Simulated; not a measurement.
# Ca9Ru6, a composed functional: a self-consistent calculation at fixed positions

Program: an electronic-structure code (development build), plane waves with its own PAW datasets. The cell is a known structure type with other elements put in, at an estimated volume. It was generated, and needn't be a real material.

## Input

Lengths are in Å, energies in eV and positions fractional. Keys for the starting density, mixing and convergence are left out.

```yaml
crystal:
  lattice:
    - [4.44449, 2.566031, 5.664364]
    - [-4.44449, 2.566031, 5.664364]
    - [0.0, -5.132053, 5.664364]
  atoms:
    - { symbol: Ca, position: [0.2934, 0.2934, 0.2934] }
    - { symbol: Ca, position: [0.7066, 0.7066, 0.7066] }
    - { symbol: Ru, position: [0.647, 0.4587, 0.0908] }
    - { symbol: Ru, position: [0.0908, 0.647, 0.4587] }
    - { symbol: Ru, position: [0.4587, 0.0908, 0.647] }
    - { symbol: Ru, position: [0.353, 0.5413, 0.9092] }
    - { symbol: Ru, position: [0.9092, 0.353, 0.5413] }
    - { symbol: Ru, position: [0.5413, 0.9092, 0.353] }
    - { symbol: Ca, position: [0.5, 0.5, 0.5] }
    - { symbol: Ca, position: [0.327, 0.8433, 0.1084] }
    - { symbol: Ca, position: [0.1084, 0.327, 0.8433] }
    - { symbol: Ca, position: [0.8433, 0.1084, 0.327] }
    - { symbol: Ca, position: [0.673, 0.1567, 0.8916] }
    - { symbol: Ca, position: [0.8916, 0.673, 0.1567] }
    - { symbol: Ca, position: [0.1567, 0.8916, 0.673] }
kpoints:
  mp_grid: { grid: [3, 3, 3], shift: [0.5, 0.5, 0.5] }
magnetization:
  spin_polarized: false
scf:
  occupations: { method: fermi_dirac }
  lower_state_search: "off"
hamiltonian:
  pseudopotentials: { kind: paw }
  xc:
    exchange: { pbe: { weight: 1.0, kappa: 1.199, mu: 0.1301 } }
    correlation: pbesol
basis:
  ecutwfc: 420
```

## Result

- Free energy: -51103.9979 eV per cell, -3406.9332 eV per atom (its zero depends on the PAW datasets)
- Energy extrapolated to zero smearing: -51103.5802 eV per cell
- Valence electrons: 186
- k-points at the start of the run: 6
- Spin: not polarised

Electrons near each atom are the smooth valence density's integral over a sphere (radii in Å: Ca 1.40, Ru 1.40). The spheres may overlap, only waves up to 11 Å⁻¹ are summed, and the values aren't ionic charges.

| Atom | Electrons |
|---|---|
| Ca 1 | 8.57 |
| Ca 2 | 8.57 |
| Ru 3 | 14.92 |
| Ru 4 | 14.92 |
| Ru 5 | 14.92 |
| Ru 6 | 14.92 |
| Ru 7 | 14.92 |
| Ru 8 | 14.92 |
| Ca 9 | 8.58 |
| Ca 10 | 8.48 |
| Ca 11 | 8.48 |
| Ca 12 | 8.48 |
| Ca 13 | 8.48 |
| Ca 14 | 8.48 |
| Ca 15 | 8.48 |

Long-wave Fourier components of the smooth valence density, as its integral over the cell times exp(-iG·r), in electrons:

| h k l | d, Å | Re | Im |
|---|---|---|---|
| 0 0 1 | 7.012 | -19.7 | 0.00 |
| 0 1 0 | 7.012 | -19.7 | 0.00 |
| 1 0 0 | 7.012 | -19.7 | 0.00 |
| 0 1 1 | 5.705 | -4.13 | 0.00 |
| 1 0 1 | 5.705 | -4.13 | 0.00 |
| 1 1 0 | 5.705 | -4.13 | 0.00 |
| 1 1 1 | 5.664 | 22.5 | 0.00 |
| 0 1 -1 | 4.444 | -22.5 | 0.00 |
| 1 0 -1 | 4.444 | -22.5 | 0.00 |
| 1 -1 0 | 4.444 | -22.5 | 0.00 |
| 1 1 -1 | 3.754 | 18.9 | 0.00 |
| 1 -1 1 | 3.754 | 18.9 | 0.00 |
| 1 -1 -1 | 3.754 | 18.9 | 0.00 |
| 1 1 2 | 3.720 | -3.41 | 0.00 |

This state isn't known to be the ground state.
